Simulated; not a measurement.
# SiO2H2F2, PBE0: a self-consistent calculation at fixed positions

Program: an electronic-structure code (development build), plane waves with its own PAW datasets. The system is an isolated atom, molecule or cluster in a periodic box.

## Input

Lengths are in Å, energies in eV and positions fractional. Keys for the starting density, mixing and convergence are left out.

```yaml
crystal:
  lattice:
    - [10.604213, 0.0, 0.0]
    - [0.0, 12.443178, 0.0]
    - [0.0, 0.0, 10.707086]
  atoms:
    - { symbol: Si, position: [0.491696103, 0.589716207, 0.504018289] }
    - { symbol: O, position: [0.387052092, 0.47694353, 0.514489725] }
    - { symbol: O, position: [0.454446194, 0.391930478, 0.482214557] }
    - { symbol: H, position: [0.612947908, 0.554040498, 0.488580119] }
    - { symbol: H, position: [0.48495656, 0.645993701, 0.61666667] }
    - { symbol: F, position: [0.4484957, 0.670149948, 0.38333333] }
    - { symbol: F, position: [0.448862423, 0.329850052, 0.570153903] }
kpoints:
  mp_grid: { grid: [1, 1, 1], shift: [0, 0, 0] }
magnetization:
  spin_polarized: false
scf:
  occupations: { method: cold, width: 0.1525 }
hamiltonian:
  pseudopotentials: { kind: paw }
  xc: pbe0
basis:
  ecutwfc: 420
```

## Result

- Free energy: -3411.8803 eV per cell, -487.4115 eV per atom (its zero depends on the PAW datasets)
- Valence electrons: 32
- k-points at the start of the run: 1
- Spin: not polarised

Electrons near each atom are the smooth valence density's integral over a sphere (radii in Å: Si 1.40, O 0.95, H 0.66, F 0.96). The spheres may overlap, only waves up to 11 Å⁻¹ are summed, and the values aren't ionic charges.

| Atom | Electrons |
|---|---|
| Si 1 | 4.90 |
| O 2 | 5.97 |
| O 3 | 6.41 |
| H 4 | 0.80 |
| H 5 | 0.79 |
| F 6 | 6.75 |
| F 7 | 7.13 |

Long-wave Fourier components of the smooth valence density, as its integral over the cell times exp(-iG·r), in electrons:

| h k l | d, Å | Re | Im |
|---|---|---|---|
| 0 1 0 | 12.443 | -21.6 | -1.52 |
| 0 0 1 | 10.707 | -28.1 | -1.23 |
| 1 0 0 | 10.604 | -28.2 | -9.58 |
| 0 1 1 | 8.116 | 25.2 | 3.18 |
| 0 1 -1 | 8.116 | 13.7 | 2.35 |
| 1 1 0 | 8.071 | 17.1 | 8.02 |
| 1 -1 0 | 8.071 | 20.2 | 5.38 |
| 1 0 1 | 7.534 | 24.4 | 9.69 |
| 1 0 -1 | 7.534 | 25.0 | 7.28 |
| 1 1 1 | 6.445 | -20.2 | -11.0 |
| 1 1 -1 | 6.445 | -9.58 | -6.20 |
| 1 -1 1 | 6.445 | -13.3 | -2.15 |
| 1 -1 -1 | 6.445 | -23.8 | -5.09 |
| 0 2 0 | 6.222 | 1.03 | 2.99 |

This state isn't known to be the ground state.
